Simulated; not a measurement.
# Sn4Zr2, a composed functional: a self-consistent calculation at fixed positions

Program: an electronic-structure code (development build), plane waves with its own PAW datasets. The cell is a known structure type with other elements put in, at an estimated volume, with no exact symmetry. It was generated, and needn't be a real material.

## Input

Lengths are in Å, energies in eV and positions fractional. Keys for the starting density, mixing and convergence are left out.

```yaml
crystal:
  lattice:
    - [4.16575167, 0.07341647, -0.10853171]
    - [1.93780733, -8.02765914, -0.10889342]
    - [0.10771019, -0.02743617, -4.01942413]
  atoms:
    - { symbol: Sn, position: [0.756235, 0.503537, 0.805554] }
    - { symbol: Sn, position: [0.264756, 0.490606, 0.309073] }
    - { symbol: Zr, position: [0.08512, 0.806848, 0.708869] }
    - { symbol: Zr, position: [0.905889, 0.241962, 0.271232] }
    - { symbol: Sn, position: [0.461873, 0.140388, 0.732165] }
    - { symbol: Sn, position: [0.590366, 0.89925, 0.290252] }
kpoints:
  mp_grid: { grid: [5, 3, 5], shift: [0.0, 0.5, 0.5] }
magnetization:
  spin_polarized: false
scf:
  occupations: { method: fermi_dirac }
  lower_state_search: "off"
hamiltonian:
  pseudopotentials: { kind: paw }
  xc: { exchange: { slater: 0.36, rpbe: 0.64 }, correlation: pbe }
basis:
  ecutwfc: 420
```

## Result

- Free energy: -32097.6874 eV per cell, -5349.6146 eV per atom (its zero depends on the PAW datasets)
- Energy extrapolated to zero smearing: -32097.6493 eV per cell
- Valence electrons: 80
- k-points at the start of the run: 38
- Spin: not polarised

Electrons near each atom are the smooth valence density's integral over a sphere (radii in Å: Sn 1.40, Zr 1.40). The spheres may overlap, only waves up to 11 Å⁻¹ are summed, and the values aren't ionic charges.

| Atom | Electrons |
|---|---|
| Sn 1 | 12.45 |
| Sn 2 | 12.47 |
| Zr 3 | 10.02 |
| Zr 4 | 10.16 |
| Sn 5 | 12.47 |
| Sn 6 | 12.50 |

Long-wave Fourier components of the smooth valence density, as its integral over the cell times exp(-iG·r), in electrons:

| h k l | d, Å | Re | Im |
|---|---|---|---|
| 0 1 0 | 8.060 | -2.86 | -3.44 |
| 1 0 0 | 4.063 | -5.51 | 3.52 |
| 0 2 0 | 4.030 | 7.34 | 4.84 |
| 0 0 1 | 4.015 | -6.95 | 0.07 |
| 1 1 0 | 3.993 | -7.60 | 3.98 |
| 0 1 1 | 3.615 | -4.71 | -0.51 |
| 0 1 -1 | 3.572 | -1.49 | -1.67 |
| 1 -1 0 | 3.348 | -10.5 | -0.64 |
| 1 2 0 | 3.233 | -13.1 | 5.06 |
| 1 0 1 | 2.927 | -1.91 | 4.88 |
| 1 1 1 | 2.912 | 2.45 | -4.82 |
| 0 2 1 | 2.866 | 13.3 | -4.54 |
| 0 2 -1 | 2.823 | -10.7 | -0.05 |
| 1 0 -1 | 2.789 | 3.94 | 5.03 |

This state isn't known to be the ground state.
